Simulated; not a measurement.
# InMnPd2, PBE: a self-consistent calculation at fixed positions

Program: an electronic-structure code (development build), plane waves with its own PAW datasets. The cell is a known structure type with other elements put in, then strained and with its atoms displaced. It was generated, and needn't be a real material.

## Input

Lengths are in Å, energies in eV and positions fractional. Keys for the starting density, mixing and convergence are left out.

```yaml
crystal:
  lattice:
    - [0.051366, 3.251535, 3.256891]
    - [3.261547, 0.038677, 3.26958]
    - [3.20502, 3.207697, 0.095204]
  atoms:
    - { symbol: In, position: [0.571078, 0.520955, 0.457188] }
    - { symbol: Mn, position: [0.994258, 0.971203, 0.041702] }
    - { symbol: Pd, position: [0.267119, 0.270513, 0.266691] }
    - { symbol: Pd, position: [0.731971, 0.769437, 0.734451] }
kpoints:
  mp_grid: { grid: [5, 5, 5], shift: [0.0, 0.5, 0.0] }
magnetization:
  spin_polarized: false
scf:
  occupations: { method: fermi_dirac }
  lower_state_search: "off"
hamiltonian:
  pseudopotentials: { kind: paw }
  xc: pbe
basis:
  ecutwfc: 420
```

## Result

- Free energy: -23441.5617 eV per cell, -5860.3904 eV per atom (its zero depends on the PAW datasets)
- Energy extrapolated to zero smearing: -23441.4064 eV per cell
- Valence electrons: 64
- k-points at the start of the run: 63
- Spin: not polarised

Electrons near each atom are the smooth valence density's integral over a sphere (radii in Å: In 1.40, Mn 1.40, Pd 1.40). The spheres may overlap, only waves up to 11 Å⁻¹ are summed, and the values aren't ionic charges.

| Atom | Electrons |
|---|---|
| In 1 | 11.65 |
| Mn 2 | 14.28 |
| Pd 3 | 17.34 |
| Pd 4 | 17.37 |

Long-wave Fourier components of the smooth valence density, as the integral over the cell of the density times exp(-iG·r), in electrons:

| h k l | d, Å | Re | Im |
|---|---|---|---|
| 1 1 1 | 3.779 | 8.91 | 1.49 |
| 0 1 0 | 3.719 | 2.54 | 3.28 |
| 1 0 0 | 3.699 | 0.66 | 4.24 |
| 0 0 1 | 3.632 | -0.01 | -5.31 |
| 1 1 0 | 3.213 | -6.98 | 0.95 |
| 1 0 1 | 3.209 | -5.59 | -3.84 |
| 0 1 1 | 3.206 | -5.50 | 3.37 |
| 1 2 1 | 2.309 | 30.6 | -5.63 |
| 2 1 1 | 2.301 | 29.4 | -6.04 |
| 1 -1 0 | 2.271 | 31.0 | -0.71 |
| 1 1 2 | 2.266 | 30.1 | -4.92 |
| 0 1 -1 | 2.242 | 29.7 | -0.67 |
| 1 0 -1 | 2.232 | 29.2 | -1.04 |
| 2 2 1 | 1.969 | -0.17 | 6.03 |

This state isn't known to be the ground state. Spin polarisation was switched off, and a magnetic state may lie much lower.
